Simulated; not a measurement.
# Se4Pd4, r2SCAN: a self-consistent calculation at fixed positions

Program: an electronic-structure code (development build), plane waves with its own PAW datasets. The cell is disordered. It was generated, and needn't be a real material.

## Input

Lengths are in Å, energies in eV and positions fractional. Keys for the starting density, mixing and convergence are left out.

```yaml
crystal:
  lattice:
    - [6.116928, -0.481936, 0.823541]
    - [-1.231076, 5.560424, 0.124647]
    - [-0.547108, -0.855581, 5.352052]
  atoms:
    - { symbol: Se, position: [0.591768, 0.272917, 0.857342] }
    - { symbol: Se, position: [0.19725, 0.26207, 0.118461] }
    - { symbol: Se, position: [0.754155, 0.041134, 0.250838] }
    - { symbol: Se, position: [0.561909, 0.569628, 0.372812] }
    - { symbol: Pd, position: [0.464524, 0.731521, 0.873468] }
    - { symbol: Pd, position: [0.97564, 0.670194, 0.089667] }
    - { symbol: Pd, position: [0.005539, 0.460054, 0.564571] }
    - { symbol: Pd, position: [0.298692, 0.966615, 0.480303] }
kpoints:
  mp_grid: { grid: [3, 4, 4], shift: [0.0, 0.0, 0.5] }
magnetization:
  spin_polarized: false
scf:
  occupations: { method: gaussian, width: 0.1688 }
  lower_state_search: "off"
hamiltonian:
  pseudopotentials: { kind: paw }
  xc: r2scan
basis:
  ecutwfc: 500
```

## Result

- Free energy: -49851.7357 eV per cell, -6231.4670 eV per atom (its zero depends on the PAW datasets)
- Energy extrapolated to zero smearing: -49851.6846 eV per cell
- Valence electrons: 136
- k-points at the start of the run: 24
- Spin: not polarised

Electrons near each atom are the smooth valence density's integral over a sphere (radii in Å: Se 1.40, Pd 1.40). The spheres may overlap, only waves up to 11 Å⁻¹ are summed, and the values aren't ionic charges.

| Atom | Electrons |
|---|---|
| Se 1 | 14.75 |
| Se 2 | 14.74 |
| Se 3 | 14.75 |
| Se 4 | 14.71 |
| Pd 5 | 16.96 |
| Pd 6 | 16.97 |
| Pd 7 | 16.95 |
| Pd 8 | 16.96 |

Long-wave Fourier components of the smooth valence density, as the integral over the cell of the density times exp(-iG·r), in electrons:

| h k l | d, Å | Re | Im |
|---|---|---|---|
| 1 0 0 | 5.931 | -8.72 | -2.93 |
| 0 1 0 | 5.429 | -11.3 | 3.21 |
| 0 0 1 | 5.414 | 3.42 | -15.4 |
| 1 -1 0 | 4.728 | -11.5 | -1.18 |
| 0 1 -1 | 4.045 | -2.09 | 9.00 |
| 1 0 1 | 4.024 | 2.47 | -8.65 |
| 1 0 -1 | 3.973 | -6.38 | 19.4 |
| 1 -1 1 | 3.750 | 15.1 | -17.3 |
| 0 1 1 | 3.652 | -1.55 | -9.41 |
| 1 1 0 | 3.536 | -9.87 | -9.10 |
| 1 -1 -1 | 3.399 | 4.78 | 22.1 |
| 1 1 -1 | 3.043 | -8.97 | 16.0 |
| 2 -1 0 | 2.983 | -21.7 | -11.0 |
| 2 0 0 | 2.965 | 16.3 | -9.03 |

This state isn't known to be the ground state.
